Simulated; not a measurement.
# Au2HoSb, PBE: a self-consistent calculation at fixed positions

Program: an electronic-structure code (development build), plane waves with its own PAW datasets. The cell is a known structure type with other elements put in, then strained and with its atoms displaced. It was generated, and needn't be a real material.

## Input

Lengths are in Å, energies in eV and positions fractional. Keys for the starting density, mixing and convergence are left out.

```yaml
crystal:
  lattice:
    - [-0.033571, 3.494448, 3.513722]
    - [3.452179, 0.027455, 3.452696]
    - [3.49355, 3.474794, -0.013917]
  atoms:
    - { symbol: Au, position: [0.309007, 0.178513, 0.261679] }
    - { symbol: Au, position: [0.818447, 0.72911, 0.756667] }
    - { symbol: Ho, position: [0.534872, 0.435052, 0.477226] }
    - { symbol: Sb, position: [0.03187, 0.898509, 0.98775] }
kpoints:
  mp_grid: { grid: [5, 5, 5], shift: [0.5, 0.5, 0.0] }
magnetization:
  spin_polarized: false
scf:
  occupations: { method: fermi_dirac }
  lower_state_search: "off"
hamiltonian:
  pseudopotentials: { kind: paw }
  xc: pbe
basis:
  ecutwfc: 420
```

## Result

- Free energy: -44101.8868 eV per cell, -11025.4717 eV per atom (its zero depends on the PAW datasets)
- Energy extrapolated to zero smearing: -44101.5455 eV per cell
- Valence electrons: 74
- k-points at the start of the run: 63
- Spin: not polarised

Electrons near each atom are the smooth valence density's integral over a sphere (radii in Å: Au 1.40, Ho 1.40, Sb 1.40). The spheres may overlap, only waves up to 11 Å⁻¹ are summed, and the values aren't ionic charges.

| Atom | Electrons |
|---|---|
| Au 1 | 17.93 |
| Au 2 | 18.02 |
| Ho 3 | 19.06 |
| Sb 4 | 13.19 |

Long-wave Fourier components of the smooth valence density, as its integral over the cell times exp(-iG·r), in electrons:

| h k l | d, Å | Re | Im |
|---|---|---|---|
| 1 0 0 | 4.066 | -4.25 | 0.98 |
| 0 0 1 | 4.036 | -5.50 | -1.45 |
| 1 1 1 | 4.015 | -10.6 | 0.93 |
| 0 1 0 | 3.973 | -1.63 | 1.37 |
| 1 1 0 | 3.489 | -2.11 | 9.87 |
| 0 1 1 | 3.489 | -5.21 | 8.31 |
| 1 0 1 | 3.471 | 1.07 | 9.31 |
| 1 0 -1 | 2.494 | 36.4 | -12.7 |
| 2 1 1 | 2.478 | 34.5 | -6.57 |
| 1 1 2 | 2.464 | 34.8 | 5.17 |
| 1 -1 0 | 2.458 | 28.8 | -24.3 |
| 0 1 -1 | 2.444 | 34.8 | 13.2 |
| 1 2 1 | 2.441 | 29.2 | 16.6 |
| 2 1 0 | 2.123 | -6.97 | 3.43 |

This state isn't known to be the ground state.
